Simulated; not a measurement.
# S8IrMo6, PBE: a self-consistent calculation at fixed positions

Program: an electronic-structure code (development build), plane waves with its own PAW datasets. The cell is a known structure type with other elements put in, then strained and with its atoms displaced. It was generated, and needn't be a real material.

## Input

Lengths are in Å, energies in eV and positions fractional. Keys for the starting density, mixing and convergence are left out.

```yaml
crystal:
  lattice:
    - [4.528321, 2.625373, 3.780519]
    - [-4.46061, 2.675236, 3.664159]
    - [0.077038, -5.211199, 3.660087]
  atoms:
    - { symbol: S, position: [0.239815, 0.2556, 0.229185] }
    - { symbol: S, position: [0.753736, 0.765079, 0.768557] }
    - { symbol: S, position: [0.371551, 0.134124, 0.754931] }
    - { symbol: S, position: [0.740155, 0.380634, 0.125753] }
    - { symbol: S, position: [0.111526, 0.735723, 0.391825] }
    - { symbol: S, position: [0.6241, 0.88017, 0.257093] }
    - { symbol: S, position: [0.241252, 0.62077, 0.885273] }
    - { symbol: S, position: [0.859953, 0.266104, 0.62371] }
    - { symbol: Ir, position: [0.994592, 0.017187, 0.008046] }
    - { symbol: Mo, position: [0.225318, 0.414132, 0.569619] }
    - { symbol: Mo, position: [0.563266, 0.227718, 0.422899] }
    - { symbol: Mo, position: [0.404989, 0.569913, 0.21689] }
    - { symbol: Mo, position: [0.789519, 0.593703, 0.43613] }
    - { symbol: Mo, position: [0.428432, 0.766566, 0.573955] }
    - { symbol: Mo, position: [0.577925, 0.446066, 0.759761] }
kpoints:
  mp_grid: { grid: [3, 3, 3], shift: [0.5, 0.5, 0.5] }
magnetization:
  spin_polarized: false
scf:
  occupations: { method: fermi_dirac }
  lower_state_search: "off"
hamiltonian:
  pseudopotentials: { kind: paw }
  xc: pbe
basis:
  ecutwfc: 420
```

## Result

- Free energy: -48893.1616 eV per cell, -3259.5441 eV per atom (its zero depends on the PAW datasets)
- Energy extrapolated to zero smearing: -48892.9947 eV per cell
- Valence electrons: 149
- k-points at the start of the run: 14
- Spin: not polarised

Electrons near each atom are the smooth valence density's integral over a sphere (radii in Å: S 1.32, Ir 1.40, Mo 1.40). The spheres may overlap, only waves up to 11 Å⁻¹ are summed, and the values aren't ionic charges.

| Atom | Electrons |
|---|---|
| S 1 | 5.61 |
| S 2 | 5.55 |
| S 3 | 5.54 |
| S 4 | 5.50 |
| S 5 | 5.69 |
| S 6 | 5.54 |
| S 7 | 5.55 |
| S 8 | 5.66 |
| Ir 9 | 15.43 |
| Mo 10 | 13.20 |
| Mo 11 | 13.14 |
| Mo 12 | 13.12 |
| Mo 13 | 13.15 |
| Mo 14 | 13.11 |
| Mo 15 | 13.31 |

Long-wave Fourier components of the smooth valence density, as its integral over the cell times exp(-iG·r), in electrons:

| h k l | d, Å | Re | Im |
|---|---|---|---|
| 1 0 0 | 6.455 | -22.6 | -0.86 |
| 0 0 1 | 6.367 | -24.4 | -0.18 |
| 0 1 0 | 6.360 | -25.9 | -0.24 |
| 1 1 0 | 4.569 | 20.3 | 1.82 |
| 1 0 1 | 4.562 | 21.0 | -2.04 |
| 0 1 -1 | 4.549 | 18.8 | -0.23 |
| 1 0 -1 | 4.505 | 18.9 | 0.77 |
| 1 -1 0 | 4.493 | 18.6 | 2.67 |
| 0 1 1 | 4.451 | 22.8 | -3.21 |
| 1 1 -1 | 3.724 | 15.2 | -1.96 |
| 1 -1 1 | 3.713 | 17.8 | 4.61 |
| 1 1 1 | 3.700 | 25.0 | -1.40 |
| 1 -1 -1 | 3.630 | 15.3 | 2.12 |
| 2 0 0 | 3.228 | 2.35 | 2.66 |

This state isn't known to be the ground state.
